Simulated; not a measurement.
# LaInO3, PBE: a self-consistent calculation at fixed positions

Program: an electronic-structure code (development build), plane waves with its own PAW datasets. The cell is a known structure type with other elements put in, then strained and with its atoms displaced. It was generated, and needn't be a real material.

## Input

Lengths are in Å, energies in eV and positions fractional. Keys for the starting density, mixing and convergence are left out.

```yaml
crystal:
  lattice:
    - [4.059544, -0.017227, -0.013397]
    - [-0.017227, 4.073621, -0.009026]
    - [-0.013397, -0.009026, 4.074223]
  atoms:
    - { symbol: La, position: [0.028569, 0.997201, 0.999984] }
    - { symbol: In, position: [0.512419, 0.559679, 0.437825] }
    - { symbol: O, position: [0.476694, 0.53294, 0.015033] }
    - { symbol: O, position: [0.946545, 0.547945, 0.529736] }
    - { symbol: O, position: [0.466827, 0.996123, 0.491607] }
kpoints:
  mp_grid: { grid: [5, 5, 5], shift: [0.0, 0.0, 0.0] }
magnetization:
  spin_polarized: false
scf:
  occupations: { method: fermi_dirac, width: 0.0379 }
  lower_state_search: "off"
hamiltonian:
  pseudopotentials: { kind: paw }
  xc: pbe
basis:
  ecutwfc: 420
```

## Result

- Free energy: -13550.1926 eV per cell, -2710.0385 eV per atom (its zero depends on the PAW datasets)
- Energy extrapolated to zero smearing: -13550.1926 eV per cell
- Valence electrons: 42
- k-points at the start of the run: 63
- Spin: not polarised

Electrons near each atom are the smooth valence density's integral over a sphere (radii in Å: La 1.40, In 1.40, O 0.95). The spheres may overlap, only waves up to 11 Å⁻¹ are summed, and the values aren't ionic charges.

| Atom | Electrons |
|---|---|
| La 1 | 8.04 |
| In 2 | 13.32 |
| O 3 | 5.85 |
| O 4 | 5.79 |
| O 5 | 5.79 |

Long-wave Fourier components of the smooth valence density, as the integral over the cell of the density times exp(-iG·r), in electrons:

| h k l | d, Å | Re | Im |
|---|---|---|---|
| 0 0 1 | 4.074 | -7.87 | -3.31 |
| 0 1 0 | 4.074 | -7.63 | 6.30 |
| 1 0 0 | 4.059 | -8.80 | -0.53 |
| 1 -1 0 | 2.888 | 6.87 | -0.55 |
| 0 1 -1 | 2.887 | 4.54 | -4.83 |
| 1 0 -1 | 2.885 | 6.41 | -6.56 |
| 0 1 1 | 2.874 | 6.23 | -0.92 |
| 1 0 1 | 2.866 | 5.97 | 1.84 |
| 1 1 0 | 2.863 | 5.85 | -5.17 |
| 1 -1 -1 | 2.358 | 6.05 | 4.95 |
| 1 -1 1 | 2.354 | 8.36 | -0.79 |
| 1 1 -1 | 2.351 | 9.44 | 5.67 |
| 1 1 1 | 2.334 | 7.30 | -0.13 |
| 0 0 2 | 2.037 | 14.1 | 2.13 |

This state isn't known to be the ground state.
